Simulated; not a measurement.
# La3Br3Ga, a composed functional: a self-consistent calculation at fixed positions

Program: an electronic-structure code (development build), plane waves with its own PAW datasets. The cell is strained, with displaced atoms. It was generated, and needn't be a real material.

## Input

Lengths are in Å, energies in eV and positions fractional. Keys for the starting density, mixing and convergence are left out.

```yaml
crystal:
  lattice:
    - [6.149548, -0.009693, 0.041465]
    - [-0.009693, 6.056018, 0.011225]
    - [0.041465, 0.011225, 6.13454]
  atoms:
    - { symbol: La, position: [0.518511, 0.48931, 0.997045] }
    - { symbol: La, position: [0.992232, 0.507132, 0.482661] }
    - { symbol: La, position: [0.500334, 0.016559, 0.50537] }
    - { symbol: Br, position: [0.4935, 0.000547, 0.993772] }
    - { symbol: Br, position: [0.994222, 0.469337, 0.994394] }
    - { symbol: Br, position: [0.00099, 0.981616, 0.495796] }
    - { symbol: Ga, position: [0.496828, 0.51721, 0.485286] }
kpoints:
  mp_grid: { grid: [3, 3, 3], shift: [0.5, 0.0, 0.5] }
magnetization:
  spin_polarized: false
scf:
  occupations: { method: fermi_dirac }
  lower_state_search: "off"
hamiltonian:
  pseudopotentials: { kind: paw }
  xc: { exchange: r2scan, correlation: pbe }
basis:
  ecutwfc: 500
```

## Result

- Free energy: -30970.3911 eV per cell, -4424.3416 eV per atom (its zero depends on the PAW datasets)
- Energy extrapolated to zero smearing: -30970.3570 eV per cell
- Valence electrons: 67
- k-points at the start of the run: 14
- Spin: not polarised

Electrons near each atom are the smooth valence density's integral over a sphere (radii in Å: La 1.40, Br 1.40, Ga 1.40). The spheres may overlap, only waves up to 11 Å⁻¹ are summed, and the values aren't ionic charges.

| Atom | Electrons |
|---|---|
| La 1 | 8.19 |
| La 2 | 8.18 |
| La 3 | 8.18 |
| Br 4 | 6.21 |
| Br 5 | 6.21 |
| Br 6 | 6.21 |
| Ga 7 | 12.16 |

Long-wave Fourier components of the smooth valence density, as its integral over the cell times exp(-iG·r), in electrons:

| h k l | d, Å | Re | Im |
|---|---|---|---|
| 1 0 0 | 6.149 | -14.6 | 1.10 |
| 0 0 1 | 6.134 | -14.5 | -1.31 |
| 0 1 0 | 6.056 | -14.5 | -0.21 |
| 1 0 1 | 4.372 | 0.06 | 0.47 |
| 1 -1 0 | 4.322 | -0.04 | -1.12 |
| 0 1 1 | 4.318 | 0.32 | -0.96 |
| 1 0 -1 | 4.314 | 0.14 | 0.80 |
| 1 1 0 | 4.308 | 0.19 | -1.34 |
| 0 1 -1 | 4.302 | -0.09 | -4.37 |
| 1 1 1 | 3.546 | -5.82 | -2.12 |
| 1 -1 1 | 3.544 | -5.80 | -1.16 |
| 1 -1 -1 | 3.522 | -5.95 | 0.47 |
| 1 1 -1 | 3.505 | -5.71 | -0.47 |
| 2 0 0 | 3.075 | 30.4 | 0.17 |

This state isn't known to be the ground state.
